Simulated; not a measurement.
# Cs2InAgCl6, a composed functional: a self-consistent calculation at fixed positions

Program: an electronic-structure code (development build), plane waves with its own PAW datasets. The cell matches entry 1546186 of the Crystallography Open Database, at 0.986 times its volume per atom.

## Input

Lengths are in Å, energies in eV and positions fractional. Keys for the starting density, mixing and convergence are left out.

```yaml
crystal:
  lattice:
    - [0.0, 5.210228, 5.210228]
    - [5.210228, 0.0, 5.210228]
    - [5.210228, 5.210228, 0.0]
  atoms:
    - { symbol: Cs, position: [0.25, 0.25, 0.25] }
    - { symbol: Cs, position: [0.75, 0.75, 0.75] }
    - { symbol: In, position: [0.0, 0.0, 0.0] }
    - { symbol: Ag, position: [0.5, 0.5, 0.5] }
    - { symbol: Cl, position: [0.76021, 0.23979, 0.23979] }
    - { symbol: Cl, position: [0.23979, 0.76021, 0.23979] }
    - { symbol: Cl, position: [0.23979, 0.76021, 0.76021] }
    - { symbol: Cl, position: [0.76021, 0.23979, 0.76021] }
    - { symbol: Cl, position: [0.23979, 0.23979, 0.76021] }
    - { symbol: Cl, position: [0.76021, 0.76021, 0.23979] }
kpoints:
  mp_grid: { grid: [3, 3, 3], shift: [0.0, 0.0, 0.0] }
magnetization:
  spin_polarized: false
scf:
  occupations: { method: fermi_dirac }
  lower_state_search: "off"
hamiltonian:
  pseudopotentials: { kind: paw }
  xc: { exchange: { slater: 0.14, pbe: 0.86 }, correlation: pbe }
basis:
  ecutwfc: 420
```

## Result

- Free energy: -30857.9329 eV per cell, -3085.7933 eV per atom (its zero depends on the PAW datasets)
- Energy extrapolated to zero smearing: -30857.9324 eV per cell
- Valence electrons: 92
- k-points at the start of the run: 4
- Spin: not polarised

Electrons near each atom are the smooth valence density's integral over a sphere (radii in Å: Cs 1.40, In 1.40, Ag 1.40, Cl 1.28). The spheres may overlap, only waves up to 11 Å⁻¹ are summed, and the values aren't ionic charges.

| Atom | Electrons |
|---|---|
| Cs 1 | 6.68 |
| Cs 2 | 6.68 |
| In 3 | 11.47 |
| Ag 4 | 17.87 |
| Cl 5 | 6.23 |
| Cl 6 | 6.23 |
| Cl 7 | 6.23 |
| Cl 8 | 6.23 |
| Cl 9 | 6.23 |
| Cl 10 | 6.23 |

Long-wave Fourier components of the smooth valence density, as its integral over the cell times exp(-iG·r), in electrons:

| h k l | d, Å | Re | Im |
|---|---|---|---|
| 0 0 1 | 6.016 | -3.70 | 0.00 |
| 0 1 0 | 6.016 | -3.70 | 0.00 |
| 1 0 0 | 6.016 | -3.70 | 0.00 |
| 1 1 1 | 6.016 | -3.70 | 0.00 |
| 0 1 1 | 5.210 | 26.0 | 0.00 |
| 1 0 1 | 5.210 | 26.0 | 0.00 |
| 1 1 0 | 5.210 | 26.0 | 0.00 |
| 0 1 -1 | 3.684 | 22.5 | 0.00 |
| 1 0 -1 | 3.684 | 22.5 | 0.00 |
| 1 1 2 | 3.684 | 22.5 | 0.00 |
| 1 2 1 | 3.684 | 22.5 | 0.00 |
| 1 -1 0 | 3.684 | 22.5 | 0.00 |
| 2 1 1 | 3.684 | 22.5 | 0.00 |
| 0 1 2 | 3.142 | -5.78 | 0.00 |

This state isn't known to be the ground state.
